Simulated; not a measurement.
# Be2Rh, r2SCAN: a self-consistent calculation at fixed positions

Program: an electronic-structure code (development build), plane waves with its own PAW datasets. The cell is a known structure type with other elements put in, then strained and with its atoms displaced. It was generated, and needn't be a real material.

## Input

Lengths are in Å, energies in eV and positions fractional. Keys for the starting density, mixing and convergence are left out.

```yaml
crystal:
  lattice:
    - [0.052033, 2.378456, 2.464681]
    - [2.330935, 0.055259, 2.461455]
    - [2.36832, 2.412615, 0.017874]
  atoms:
    - { symbol: Be, position: [0.262393, 0.243116, 0.238294] }
    - { symbol: Be, position: [0.728266, 0.768919, 0.750078] }
    - { symbol: Rh, position: [0.003663, 0.997464, 0.995644] }
kpoints:
  mp_grid: { grid: [7, 7, 6], shift: [0.0, 0.0, 0.0] }
magnetization:
  spin_polarized: false
scf:
  occupations: { method: fermi_dirac }
  lower_state_search: "off"
hamiltonian:
  pseudopotentials: { kind: paw }
  xc: r2scan
basis:
  ecutwfc: 500
```

## Result

- Free energy: -6600.5477 eV per cell, -2200.1826 eV per atom (its zero depends on the PAW datasets)
- Energy extrapolated to zero smearing: -6600.5367 eV per cell
- Valence electrons: 21
- k-points at the start of the run: 148
- Spin: not polarised

Electrons near each atom are the smooth valence density's integral over a sphere (radii in Å: Be 1.31, Rh 1.40). The spheres may overlap, only waves up to 11 Å⁻¹ are summed, and the values aren't ionic charges.

| Atom | Electrons |
|---|---|
| Be 1 | 3.48 |
| Be 2 | 3.50 |
| Rh 3 | 17.28 |

Long-wave Fourier components of the smooth valence density, as its integral over the cell times exp(-iG·r), in electrons:

| h k l | d, Å | Re | Im |
|---|---|---|---|
| 1 1 1 | 2.797 | 10.1 | 0.20 |
| 0 0 1 | 2.770 | 10.0 | 0.27 |
| 1 0 0 | 2.714 | 9.68 | -0.24 |
| 0 1 0 | 2.710 | 9.87 | 0.16 |
| 1 1 0 | 2.454 | 8.21 | -0.06 |
| 1 0 1 | 2.366 | 7.93 | -0.01 |
| 0 1 1 | 2.322 | 7.78 | 0.37 |
| 2 1 1 | 1.711 | 4.95 | -0.01 |
| 0 1 -1 | 1.696 | 4.90 | -0.06 |
| 1 2 1 | 1.692 | 4.85 | 0.18 |
| 1 1 2 | 1.690 | 4.84 | 0.23 |
| 1 0 -1 | 1.682 | 4.77 | -0.24 |
| 1 -1 0 | 1.627 | 4.42 | -0.18 |
| 2 2 1 | 1.479 | 3.60 | 0.05 |

This state isn't known to be the ground state.
